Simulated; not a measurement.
# RbI3Sn, PBE: a self-consistent calculation at fixed positions

Program: an electronic-structure code (development build), plane waves with its own PAW datasets. The cell is a crystal's, with a point defect. It was generated, and needn't be a real material.

## Input

Lengths are in Å, energies in eV and positions fractional. Keys for the starting density, mixing and convergence are left out.

```yaml
crystal:
  lattice:
    - [6.078812, -0.170525, 0.268965]
    - [-0.170525, 6.327602, 0.027048]
    - [0.268965, 0.027048, 6.384063]
  atoms:
    - { symbol: Rb, position: [0.015876, 0.004163, 0.973776] }
    - { symbol: I, position: [0.024068, 0.513539, 0.532649] }
    - { symbol: I, position: [0.452362, 0.987066, 0.502758] }
    - { symbol: I, position: [0.537581, 0.483461, 0.997025] }
    - { symbol: Sn, position: [0.499335, 0.532918, 0.499333] }
kpoints:
  mp_grid: { grid: [3, 3, 3], shift: [0.5, 0.5, 0.0] }
magnetization:
  spin_polarized: false
scf:
  occupations: { method: fermi_dirac }
  lower_state_search: "off"
hamiltonian:
  pseudopotentials: { kind: paw }
  xc: pbe
basis:
  ecutwfc: 420
```

## Result

- Free energy: -31834.5486 eV per cell, -6366.9097 eV per atom (its zero depends on the PAW datasets)
- Energy extrapolated to zero smearing: -31834.5485 eV per cell
- Valence electrons: 74
- k-points at the start of the run: 14
- Spin: not polarised

Electrons near each atom are the smooth valence density's integral over a sphere (radii in Å: Rb 1.40, I 1.40, Sn 1.40). The spheres may overlap, only waves up to 11 Å⁻¹ are summed, and the values aren't ionic charges.

| Atom | Electrons |
|---|---|
| Rb 1 | 7.41 |
| I 2 | 15.13 |
| I 3 | 15.11 |
| I 4 | 15.08 |
| Sn 5 | 12.04 |

Long-wave Fourier components of the smooth valence density, as the integral over the cell of the density times exp(-iG·r), in electrons:

| h k l | d, Å | Re | Im |
|---|---|---|---|
| 0 0 1 | 6.366 | -19.6 | 4.73 |
| 0 1 0 | 6.320 | -19.4 | 3.18 |
| 1 0 0 | 6.055 | -18.7 | -3.88 |
| 1 0 1 | 4.590 | 3.86 | 11.8 |
| 0 1 1 | 4.512 | 2.49 | -7.52 |
| 1 -1 0 | 4.499 | 2.52 | -4.66 |
| 0 1 -1 | 4.458 | 2.86 | -4.18 |
| 1 1 0 | 4.256 | 4.01 | -6.26 |
| 1 0 -1 | 4.209 | 2.62 | 4.99 |
| 1 -1 1 | 3.774 | 30.7 | -6.18 |
| 1 1 1 | 3.656 | 29.3 | -0.14 |
| 1 -1 -1 | 3.581 | 29.5 | -2.84 |
| 1 1 -1 | 3.430 | 28.6 | 2.78 |
| 0 0 2 | 3.183 | 43.7 | -2.68 |

This state isn't known to be the ground state.
